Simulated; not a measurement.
# Na4Cd2Si2O8, a composed functional: a self-consistent calculation at fixed positions

Program: an electronic-structure code (development build), plane waves with its own PAW datasets. The cell is a known structure type with other elements put in, then strained and with its atoms displaced. It was generated, and needn't be a real material.

## Input

Lengths are in Å, energies in eV and positions fractional. Keys for the starting density, mixing and convergence are left out.

```yaml
crystal:
  lattice:
    - [7.308078, 0.077412, -0.135141]
    - [0.059989, 5.428502, 0.078765]
    - [-0.1104, 0.075769, 5.55773]
  atoms:
    - { symbol: Na, position: [0.758345, 0.707929, 0.981364] }
    - { symbol: Na, position: [0.244562, 0.293635, 0.50343] }
    - { symbol: Na, position: [0.502661, 0.180983, 0.98051] }
    - { symbol: Na, position: [0.008399, 0.83463, 0.482942] }
    - { symbol: Cd, position: [0.995405, 0.182227, 0.985453] }
    - { symbol: Cd, position: [0.50418, 0.803035, 0.46333] }
    - { symbol: Si, position: [0.25261, 0.692218, 0.974471] }
    - { symbol: Si, position: [0.735338, 0.31128, 0.514271] }
    - { symbol: O, position: [0.717588, 0.618948, 0.444011] }
    - { symbol: O, position: [0.223867, 0.404215, 0.92442] }
    - { symbol: O, position: [0.540668, 0.15697, 0.436117] }
    - { symbol: O, position: [0.052572, 0.844817, 0.947045] }
    - { symbol: O, position: [0.94131, 0.185975, 0.355822] }
    - { symbol: O, position: [0.449705, 0.756103, 0.861552] }
    - { symbol: O, position: [0.311112, 0.672594, 0.306566] }
    - { symbol: O, position: [0.783534, 0.301428, 0.831815] }
kpoints:
  mp_grid: { grid: [3, 4, 3], shift: [0.5, 0.0, 0.5] }
magnetization:
  spin_polarized: false
scf:
  occupations: { method: fermi_dirac }
  lower_state_search: "off"
hamiltonian:
  pseudopotentials: { kind: paw }
  xc: { exchange: b88, correlation: lyp }
basis:
  ecutwfc: 420
```

## Result

- Free energy: -28338.6259 eV per cell, -1771.1641 eV per atom (its zero depends on the PAW datasets)
- Energy extrapolated to zero smearing: -28338.6259 eV per cell
- Valence electrons: 132
- k-points at the start of the run: 19
- Spin: not polarised

Electrons near each atom are the smooth valence density's integral over a sphere (radii in Å: Na 1.40, Cd 1.40, Si 1.40, O 0.95). The spheres may overlap, only waves up to 11 Å⁻¹ are summed, and the values aren't ionic charges.

| Atom | Electrons |
|---|---|
| Na 1 | 8.34 |
| Na 2 | 8.35 |
| Na 3 | 8.34 |
| Na 4 | 8.46 |
| Cd 5 | 19.65 |
| Cd 6 | 19.94 |
| Si 7 | 6.39 |
| Si 8 | 5.23 |
| O 9 | 5.88 |
| O 10 | 5.85 |
| O 11 | 5.81 |
| O 12 | 5.88 |
| O 13 | 5.69 |
| O 14 | 5.80 |
| O 15 | 5.83 |
| O 16 | 5.84 |

Long-wave Fourier components of the smooth valence density, as the integral over the cell of the density times exp(-iG·r), in electrons:

| h k l | d, Å | Re | Im |
|---|---|---|---|
| 1 0 0 | 7.303 | -1.06 | 0.75 |
| 0 0 1 | 5.553 | 1.12 | -0.84 |
| 0 1 0 | 5.426 | 9.46 | 0.97 |
| 1 0 -1 | 4.505 | 25.5 | -1.90 |
| 1 1 0 | 4.403 | 2.84 | -19.9 |
| 1 0 1 | 4.340 | 21.6 | 4.11 |
| 1 -1 0 | 4.309 | 5.99 | 23.6 |
| 0 1 1 | 3.938 | 5.39 | -22.2 |
| 0 1 -1 | 3.826 | -6.01 | -17.2 |
| 2 0 0 | 3.651 | 25.8 | 1.99 |
| 1 -1 -1 | 3.482 | -0.13 | -0.03 |
| 1 1 -1 | 3.450 | 9.02 | 2.87 |
| 1 1 1 | 3.450 | 7.72 | 0.70 |
| 1 -1 1 | 3.331 | 7.41 | 0.14 |

This state isn't known to be the ground state.
